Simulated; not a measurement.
# CoO3Ba, HSE06: a self-consistent calculation at fixed positions

Program: an electronic-structure code (development build), plane waves with its own PAW datasets. The cell is a known structure type with other elements put in, at an estimated volume. It was generated, and needn't be a real material.

## Input

Lengths are in Å, energies in eV and positions fractional. Keys for the starting density, mixing and convergence are left out.

```yaml
crystal:
  lattice:
    - [4.007501, 0.0, 0.0]
    - [0.0, 4.007501, 0.0]
    - [0.0, 0.0, 4.007501]
  atoms:
    - { symbol: Co, position: [0.5, 0.5, 0.5], spin: 2.1 }
    - { symbol: O, position: [0.5, 0.5, 0.0] }
    - { symbol: O, position: [0.0, 0.5, 0.5] }
    - { symbol: O, position: [0.5, 0.0, 0.5] }
    - { symbol: Ba, position: [0.0, 0.0, 0.0] }
  symmetry: { detect: false, time_reversal: true }
kpoints:
  mp_grid: { grid: [3, 3, 3], shift: [0, 0, 0] }
magnetization:
  spin_polarized: true
scf:
  occupations: { method: fermi_dirac, width: 0.1267 }
hamiltonian:
  pseudopotentials: { kind: paw }
  xc: hse06
basis:
  ecutwfc: 420
```

## Result

The hybrid ran on the mesh above. Its free energy and density were then corrected to a 5×5×5 mesh, by adding the change that a PBE run showed between the two meshes.

- Free energy: -12780.5377 eV per cell, -2556.1075 eV per atom (its zero depends on the PAW datasets)
- Valence electrons: 45
- k-points at the start of the run: 14
- Spin: collinear
- Total spin moment of the cell: about 3.0 μB

Electrons near each atom are the smooth valence density's integral over a sphere (radii in Å: Co 1.39, O 0.95, Ba 1.40). The spheres may overlap, only waves up to 11 Å⁻¹ are summed, and the values aren't ionic charges. The spin moments are the program's own, from other spheres that don't overlap.

| Atom | Electrons | Spin moment, μB |
|---|---|---|
| Co 1 | 16.73 | 2.73 |
| O 2 | 5.63 | 0.01 |
| O 3 | 5.63 | 0.02 |
| O 4 | 5.63 | 0.02 |
| Ba 5 | 7.35 | 0.01 |

Long-wave Fourier components of the smooth valence density, as the integral over the cell of the density times exp(-iG·r), in electrons:

| h k l | d, Å | Re | Im |
|---|---|---|---|
| 0 0 1 | 4.008 | -13.6 | 0.00 |
| 0 1 0 | 4.008 | -13.6 | 0.00 |
| 1 0 0 | 4.008 | -13.6 | 0.00 |
| 0 1 1 | 2.834 | 10.6 | 0.00 |
| 0 1 -1 | 2.834 | 10.6 | 0.00 |
| 1 0 1 | 2.834 | 10.6 | 0.00 |
| 1 0 -1 | 2.834 | 10.6 | 0.00 |
| 1 1 0 | 2.834 | 10.6 | 0.00 |
| 1 -1 0 | 2.834 | 10.5 | 0.00 |
| 1 1 1 | 2.314 | 2.05 | 0.00 |
| 1 1 -1 | 2.314 | 2.05 | 0.00 |
| 1 -1 1 | 2.314 | 2.10 | 0.00 |
| 1 -1 -1 | 2.314 | 2.06 | 0.00 |
| 0 0 2 | 2.004 | 19.4 | 0.00 |

This state isn't known to be the ground state. The atoms' spin moments are those before the correction to the finer mesh. A hybrid can settle in a wrong state on a partly filled d or f shell, so these values are doubtful.
